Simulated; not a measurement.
# O4K2F2S2, PBE: a self-consistent calculation at fixed positions

Program: an electronic-structure code (development build), plane waves with its own PAW datasets. The cell is strained, with displaced atoms. It was generated, and needn't be a real material.

## Input

Lengths are in Å, energies in eV and positions fractional. Keys for the starting density, mixing and convergence are left out.

```yaml
crystal:
  lattice:
    - [7.089942, -0.176825, -0.220534]
    - [-0.143832, 5.676364, 0.034491]
    - [-1.585121, 0.063051, 4.576771]
  atoms:
    - { symbol: O, position: [0.678648, 0.012108, 0.362908] }
    - { symbol: O, position: [0.296454, 0.567126, 0.66883] }
    - { symbol: O, position: [0.301558, 0.980696, 0.657608] }
    - { symbol: O, position: [0.688918, 0.471351, 0.307484] }
    - { symbol: K, position: [0.302045, 0.237741, 0.156997] }
    - { symbol: K, position: [0.704125, 0.748803, 0.824343] }
    - { symbol: F, position: [0.900611, 0.252597, 0.805208] }
    - { symbol: F, position: [0.1145, 0.749765, 0.211856] }
    - { symbol: S, position: [0.815668, 0.227918, 0.415605] }
    - { symbol: S, position: [0.176357, 0.751459, 0.588432] }
kpoints:
  mp_grid: { grid: [3, 3, 4], shift: [0.0, 0.0, 0.5] }
magnetization:
  spin_polarized: false
scf:
  occupations: { method: fermi_dirac }
  lower_state_search: "off"
hamiltonian:
  pseudopotentials: { kind: paw }
  xc: pbe
basis:
  ecutwfc: 420
```

## Result

- Free energy: -8767.3904 eV per cell, -876.7390 eV per atom (its zero depends on the PAW datasets)
- Energy extrapolated to zero smearing: -8767.3904 eV per cell
- Valence electrons: 68
- k-points at the start of the run: 18
- Spin: not polarised

Electrons near each atom are the smooth valence density's integral over a sphere (radii in Å: O 0.95, K 1.40, F 0.96, S 1.32). The spheres may overlap, only waves up to 11 Å⁻¹ are summed, and the values aren't ionic charges.

| Atom | Electrons |
|---|---|
| O 1 | 5.85 |
| O 2 | 6.12 |
| O 3 | 5.86 |
| O 4 | 5.66 |
| K 5 | 7.82 |
| K 6 | 7.82 |
| F 7 | 6.70 |
| F 8 | 6.75 |
| S 9 | 7.03 |
| S 10 | 8.58 |

Long-wave Fourier components of the smooth valence density, as its integral over the cell times exp(-iG·r), in electrons:

| h k l | d, Å | Re | Im |
|---|---|---|---|
| 1 0 0 | 6.623 | 1.83 | -0.78 |
| 0 1 0 | 5.671 | 1.57 | 1.65 |
| 1 0 -1 | 4.570 | -0.39 | -1.34 |
| 0 0 1 | 4.525 | -7.23 | 0.39 |
| 1 -1 0 | 4.403 | -6.48 | -0.49 |
| 1 1 0 | 4.217 | 5.09 | -0.87 |
| 1 -1 -1 | 3.630 | 23.0 | -0.63 |
| 0 1 1 | 3.554 | -7.50 | -1.64 |
| 0 1 -1 | 3.520 | 3.06 | -2.28 |
| 1 1 -1 | 3.491 | -19.4 | -1.60 |
| 2 0 0 | 3.311 | -23.7 | -1.56 |
| 2 0 -1 | 3.287 | 19.6 | 2.46 |
| 1 0 1 | 3.238 | 4.19 | 1.14 |
| 2 -1 0 | 2.915 | -17.6 | 2.59 |

This state isn't known to be the ground state.
